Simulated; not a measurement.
# Ir2P4, r2SCANh: a self-consistent calculation at fixed positions

Program: an electronic-structure code (development build), plane waves with its own PAW datasets. The cell is a known structure type with other elements put in, at an estimated volume. It was generated, and needn't be a real material. It carries a charge of -1 e.

## Input

Lengths are in Å, energies in eV and positions fractional. Keys for the starting density, mixing and convergence are left out.

```yaml
crystal:
  lattice:
    - [5.151042, 0.0, 0.0]
    - [0.0, 5.868006, 0.0]
    - [0.0, 0.0, 2.817087]
  atoms:
    - { symbol: Ir, position: [0.0, 0.0, 0.0] }
    - { symbol: Ir, position: [0.5, 0.5, 0.5] }
    - { symbol: P, position: [0.17, 0.3666, 0.0] }
    - { symbol: P, position: [0.83, 0.6334, 0.0] }
    - { symbol: P, position: [0.67, 0.1334, 0.5] }
    - { symbol: P, position: [0.33, 0.8666, 0.5] }
kpoints:
  mp_grid: { grid: [2, 2, 4], shift: [0, 0, 0] }
magnetization:
  spin_polarized: false
scf:
  occupations: { method: cold, width: 0.0421 }
hamiltonian:
  pseudopotentials: { kind: paw }
  xc: r2scanh
total_charge: -1
basis:
  ecutwfc: 500
```

## Result

The hybrid ran on the mesh above. Its free energy and density were then corrected to a 4×3×6 mesh, by adding the change that an r2SCAN run showed between the two meshes.

- Free energy: -26916.6994 eV per cell, -4486.1166 eV per atom (its zero depends on the PAW datasets)
- Valence electrons: 55
- k-points at the start of the run: 12
- Spin: not polarised

Electrons near each atom are the smooth valence density's integral over a sphere (radii in Å: Ir 1.40, P 1.39). The spheres may overlap, only waves up to 11 Å⁻¹ are summed, and the values aren't ionic charges.

| Atom | Electrons |
|---|---|
| Ir 1 | 16.84 |
| Ir 2 | 16.84 |
| P 3 | 5.22 |
| P 4 | 5.22 |
| P 5 | 5.22 |
| P 6 | 5.22 |

Long-wave Fourier components of the smooth valence density, as the integral over the cell of the density times exp(-iG·r), in electrons:

| h k l | d, Å | Re | Im |
|---|---|---|---|
| 1 1 0 | 3.871 | 21.0 | 0.00 |
| 1 -1 0 | 3.871 | 21.0 | 0.00 |
| 0 2 0 | 2.934 | 19.0 | 0.00 |
| 2 0 0 | 2.575 | 14.4 | 0.00 |
| 1 2 0 | 2.549 | 3.97 | 0.00 |
| 1 -2 0 | 2.549 | -3.97 | 0.00 |
| 0 1 1 | 2.540 | 13.6 | 0.00 |
| 0 1 -1 | 2.540 | 13.6 | 0.00 |
| 1 0 1 | 2.472 | 18.0 | 0.00 |
| 1 0 -1 | 2.472 | 18.0 | 0.00 |
| 2 1 0 | 2.358 | -2.24 | 0.00 |
| 2 -1 0 | 2.358 | 2.24 | 0.00 |
| 1 1 1 | 2.278 | -1.88 | 0.00 |
| 1 1 -1 | 2.278 | -1.88 | 0.00 |

This state isn't known to be the ground state.
